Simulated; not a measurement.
# S2TlNi2, a composed functional: a self-consistent calculation at fixed positions

Program: an electronic-structure code (development build), plane waves with its own PAW datasets. The cell is a known structure type with other elements put in, then strained and with its atoms displaced. It was generated, and needn't be a real material.

## Input

Lengths are in Å, energies in eV and positions fractional. Keys for the starting density, mixing and convergence are left out.

```yaml
crystal:
  lattice:
    - [-0.045379, 3.874593, -0.019185]
    - [3.640239, -0.045379, 0.110022]
    - [1.607651, 1.947699, -6.48179]
  atoms:
    - { symbol: S, position: [0.408849, 0.344274, 0.257328] }
    - { symbol: S, position: [0.660964, 0.628039, 0.689656] }
    - { symbol: Tl, position: [0.946509, 0.977368, 0.005949] }
    - { symbol: Ni, position: [0.669779, 0.208042, 0.545771] }
    - { symbol: Ni, position: [0.275832, 0.753456, 0.486983] }
kpoints:
  mp_grid: { grid: [3, 3, 2], shift: [0, 0, 0] }
magnetization:
  spin_polarized: false
scf:
  occupations: { method: fermi_dirac, width: 0.0625 }
hamiltonian:
  pseudopotentials: { kind: paw }
  xc:
    exchange: pbe
    correlation: pbe
    exx: [{ coeff: 0.297, omega: 0.648 }, { coeff: 0.048 }]
basis:
  ecutwfc: 420
```

## Result

The hybrid ran on the mesh above. Its free energy and density were then corrected to a 5×5×3 mesh, by adding the change that a PBE run showed between the two meshes.

- Free energy: -24928.3430 eV per cell, -4985.6686 eV per atom (its zero depends on the PAW datasets)
- Valence electrons: 61
- k-points at the start of the run: 10
- Spin: not polarised

Electrons near each atom are the smooth valence density's integral over a sphere (radii in Å: S 1.32, Tl 1.40, Ni 1.38). The spheres may overlap, only waves up to 11 Å⁻¹ are summed, and the values aren't ionic charges.

| Atom | Electrons |
|---|---|
| S 1 | 5.29 |
| S 2 | 5.71 |
| Tl 3 | 11.18 |
| Ni 4 | 18.16 |
| Ni 5 | 17.76 |

Long-wave Fourier components of the smooth valence density, as its integral over the cell times exp(-iG·r), in electrons:

| h k l | d, Å | Re | Im |
|---|---|---|---|
| 0 0 1 | 6.518 | -23.9 | 2.62 |
| 1 0 1 | 3.722 | 8.61 | 2.95 |
| 1 0 0 | 3.704 | -6.47 | 2.14 |
| 0 1 0 | 3.556 | 7.97 | 1.23 |
| 0 1 1 | 3.449 | 5.16 | -0.10 |
| 0 0 2 | 3.259 | 28.2 | -7.75 |
| 1 0 2 | 2.905 | 12.0 | 2.22 |
| 1 0 -1 | 2.879 | 22.6 | 4.47 |
| 0 1 -1 | 2.873 | 2.33 | -1.07 |
| 0 1 2 | 2.710 | 3.72 | 2.50 |
| 1 -1 0 | 2.683 | -15.3 | -1.37 |
| 1 1 1 | 2.620 | -14.6 | -1.91 |
| 1 -1 1 | 2.525 | 29.3 | -0.28 |
| 1 1 0 | 2.462 | 25.3 | 8.76 |

This state isn't known to be the ground state.
